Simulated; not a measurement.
# Mg2Na2Sb2, PBE: a self-consistent calculation at fixed positions

Program: an electronic-structure code (development build), plane waves with its own PAW datasets. The cell is disordered. It was generated, and needn't be a real material.

## Input

Lengths are in Å, energies in eV and positions fractional. Keys for the starting density, mixing and convergence are left out.

```yaml
crystal:
  lattice:
    - [6.213847, 1.389694, 0.075251]
    - [0.325246, 5.690781, 0.108079]
    - [0.429537, 0.046734, 5.108855]
  atoms:
    - { symbol: Mg, position: [0.10671, 0.023992, 0.114985] }
    - { symbol: Mg, position: [0.349828, 0.982348, 0.586821] }
    - { symbol: Na, position: [0.129722, 0.52101, 0.802831] }
    - { symbol: Na, position: [0.631107, 0.994032, 0.051142] }
    - { symbol: Sb, position: [0.657005, 0.477675, 0.737538] }
    - { symbol: Sb, position: [0.413952, 0.53366, 0.265596] }
kpoints:
  mp_grid: { grid: [3, 4, 4], shift: [0.5, 0.5, 0.0] }
magnetization:
  spin_polarized: false
scf:
  occupations: { method: fermi_dirac }
  lower_state_search: "off"
hamiltonian:
  pseudopotentials: { kind: paw }
  xc: pbe
basis:
  ecutwfc: 420
```

## Result

- Free energy: -19788.8993 eV per cell, -3298.1499 eV per atom (its zero depends on the PAW datasets)
- Energy extrapolated to zero smearing: -19788.8562 eV per cell
- Valence electrons: 68
- k-points at the start of the run: 24
- Spin: not polarised

Electrons near each atom are the smooth valence density's integral over a sphere (radii in Å: Mg 1.40, Na 1.40, Sb 1.40). The spheres may overlap, only waves up to 11 Å⁻¹ are summed, and the values aren't ionic charges.

| Atom | Electrons |
|---|---|
| Mg 1 | 8.80 |
| Mg 2 | 8.85 |
| Na 3 | 8.31 |
| Na 4 | 8.31 |
| Sb 5 | 13.05 |
| Sb 6 | 13.10 |

Long-wave Fourier components of the smooth valence density, as the integral over the cell of the density times exp(-iG·r), in electrons:

| h k l | d, Å | Re | Im |
|---|---|---|---|
| 1 0 0 | 6.100 | -16.5 | -8.60 |
| 0 1 0 | 5.483 | -7.33 | 1.86 |
| 0 0 1 | 5.104 | 6.92 | 3.80 |
| 1 1 0 | 4.774 | 10.7 | -6.82 |
| 1 0 1 | 4.100 | -1.09 | 8.21 |
| 1 0 -1 | 3.752 | 14.1 | 1.79 |
| 0 1 1 | 3.749 | 7.14 | -11.3 |
| 0 1 -1 | 3.723 | 3.83 | 8.97 |
| 1 1 1 | 3.628 | 6.37 | -2.18 |
| 1 -1 0 | 3.618 | 3.14 | -1.83 |
| 1 1 -1 | 3.361 | -6.85 | 18.3 |
| 2 0 0 | 3.050 | -0.90 | -13.8 |
| 2 1 0 | 3.039 | -4.91 | 1.04 |
| 1 -1 1 | 3.022 | 13.9 | -4.60 |

This state isn't known to be the ground state.
